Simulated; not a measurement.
# RuSc2Se4, PBE: a self-consistent calculation at fixed positions

Program: an electronic-structure code (development build), plane waves with its own PAW datasets. The cell is a known structure type with other elements put in, then strained and with its atoms displaced. It was generated, and needn't be a real material.

## Input

Lengths are in Å, energies in eV and positions fractional. Keys for the starting density, mixing and convergence are left out.

```yaml
crystal:
  lattice:
    - [-0.06915, 3.671864, -0.066009]
    - [7.116085, -1.966093, -0.019638]
    - [3.075872, 0.049573, -5.70471]
  atoms:
    - { symbol: Ru, position: [0.016059, 0.958816, 0.027549] }
    - { symbol: Sc, position: [0.728902, 0.470967, 0.26942] }
    - { symbol: Sc, position: [0.234179, 0.507019, 0.677293] }
    - { symbol: Se, position: [0.662104, 0.319034, 0.019301] }
    - { symbol: Se, position: [0.357192, 0.727575, 0.962641] }
    - { symbol: Se, position: [0.176181, 0.215702, 0.526707] }
    - { symbol: Se, position: [0.838499, 0.759907, 0.454871] }
kpoints:
  mp_grid: { grid: [5, 3, 3], shift: [0.0, 0.5, 0.0] }
magnetization:
  spin_polarized: false
scf:
  occupations: { method: cold, width: 0.0126 }
  lower_state_search: "off"
hamiltonian:
  pseudopotentials: { kind: paw }
  xc: pbe
basis:
  ecutwfc: 420
```

## Result

- Free energy: -32032.0976 eV per cell, -4576.0139 eV per atom (its zero depends on the PAW datasets)
- Energy extrapolated to zero smearing: -32032.0976 eV per cell
- Valence electrons: 102
- k-points at the start of the run: 23
- Spin: not polarised

Electrons near each atom are the smooth valence density's integral over a sphere (radii in Å: Ru 1.40, Sc 1.40, Se 1.40). The spheres may overlap, only waves up to 11 Å⁻¹ are summed, and the values aren't ionic charges.

| Atom | Electrons |
|---|---|
| Ru 1 | 14.87 |
| Sc 2 | 10.02 |
| Sc 3 | 9.79 |
| Se 4 | 15.19 |
| Se 5 | 15.10 |
| Se 6 | 15.18 |
| Se 7 | 15.29 |

Long-wave Fourier components of the smooth valence density, as its integral over the cell times exp(-iG·r), in electrons:

| h k l | d, Å | Re | Im |
|---|---|---|---|
| 0 1 0 | 6.202 | -9.05 | 3.78 |
| 0 1 1 | 5.808 | 6.56 | 3.45 |
| 0 0 1 | 5.679 | 8.57 | -3.30 |
| 1 -1 0 | 3.567 | 16.3 | -8.09 |
| 0 2 1 | 3.530 | 15.9 | 12.6 |
| 1 0 0 | 3.470 | 8.38 | -0.75 |
| 0 1 -1 | 3.443 | 4.26 | 4.25 |
| 0 1 2 | 3.239 | 0.75 | 2.96 |
| 1 0 1 | 3.214 | 6.31 | 0.86 |
| 1 -1 -1 | 3.170 | -6.25 | -0.40 |
| 0 2 0 | 3.101 | -18.0 | 8.93 |
| 0 2 2 | 2.904 | -33.9 | -6.88 |
| 1 -2 -1 | 2.890 | 26.1 | -0.55 |
| 1 -1 1 | 2.890 | -40.0 | -8.12 |

This state isn't known to be the ground state.
